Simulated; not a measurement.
# P2Cu6, PBE with spin-orbit coupling: a self-consistent calculation at fixed positions

Program: an electronic-structure code (development build), plane waves with its own PAW datasets. The cell is a known structure type with other elements put in, at an estimated volume. It was generated, and needn't be a real material.

## Input

Lengths are in Å, energies in eV and positions fractional. Keys for the starting density, mixing and convergence are left out.

```yaml
crystal:
  lattice:
    - [2.2657443, -1.79054723, -4.32205571]
    - [-0.00016576, 2.88784786, -4.32205571]
    - [3.69676472, 4.67839509, 0.0]
  atoms:
    - { symbol: P, position: [0.1985, 0.603, 0.5955] }
    - { symbol: P, position: [0.8015, 0.397, 0.4045] }
    - { symbol: Cu, position: [0.4307, 0.8204, 0.2466], spin: 1, spin_axis: [0.61998, 0.78461, 0.0] }
    - { symbol: Cu, position: [0.7489, 0.1841, 0.2466], spin: 1, spin_axis: [0.61998, 0.78461, 0.0] }
    - { symbol: Cu, position: [0.067, 0.5023, 0.2466], spin: 1, spin_axis: [0.61998, 0.78461, 0.0] }
    - { symbol: Cu, position: [0.5693, 0.1796, 0.7534], spin: 1, spin_axis: [0.61998, 0.78461, 0.0] }
    - { symbol: Cu, position: [0.2511, 0.8159, 0.7534], spin: 1, spin_axis: [0.61998, 0.78461, 0.0] }
    - { symbol: Cu, position: [0.933, 0.4977, 0.7534], spin: 1, spin_axis: [0.61998, 0.78461, 0.0] }
kpoints:
  mp_grid: { grid: [4, 5, 4], shift: [0.0, 0.5, 0.5] }
magnetization:
  noncollinear: true
  spin_orbit: true
scf:
  occupations: { method: methfessel_paxton, width: 0.0224 }
hamiltonian:
  pseudopotentials: { kind: paw_fr }
  xc: pbe
total_charge: -1
basis:
  ecutwfc: 420
```

## Result

- Free energy: -41242.4833 eV per cell, -5155.3104 eV per atom (its zero depends on the PAW datasets)
- Energy extrapolated to zero smearing: -41242.4832 eV per cell
- Valence electrons: 125
- k-points at the start of the run: 40
- Spin: spinor wavefunctions, with every site's spin moment under 0.01 μB

Electrons near each atom are the smooth valence density's integral over a sphere (radii in Å: P 1.39, Cu 1.40). The spheres may overlap, only waves up to 11 Å⁻¹ are summed, and the values aren't ionic charges.

| Atom | Electrons |
|---|---|
| P 1 | 7.23 |
| P 2 | 7.23 |
| Cu 3 | 18.98 |
| Cu 4 | 18.98 |
| Cu 5 | 18.98 |
| Cu 6 | 18.98 |
| Cu 7 | 18.98 |
| Cu 8 | 18.98 |

Long-wave Fourier components of the smooth valence density, as its integral over the cell times exp(-iG·r), in electrons:

| h k l | d, Å | Re | Im |
|---|---|---|---|
| 0 0 1 | 5.152 | -3.74 | 0.00 |
| 1 0 0 | 4.322 | 1.92 | 0.00 |
| 0 1 1 | 4.322 | 1.92 | 0.00 |
| 1 1 0 | 4.322 | 1.92 | 0.00 |
| 0 1 0 | 3.890 | -9.98 | 0.00 |
| 1 0 -1 | 3.890 | -9.98 | 0.00 |
| 1 1 1 | 3.890 | -9.98 | 0.00 |
| 1 0 1 | 2.932 | 6.09 | 0.00 |
| 0 1 2 | 2.932 | 6.09 | 0.00 |
| 1 1 -1 | 2.932 | 6.08 | 0.00 |
| 1 -1 -1 | 2.599 | -37.6 | 0.00 |
| 1 2 1 | 2.599 | -37.6 | 0.00 |
| 2 1 0 | 2.599 | -37.6 | 0.00 |
| 0 0 2 | 2.576 | -79.9 | 0.00 |

This state isn't known to be the ground state.
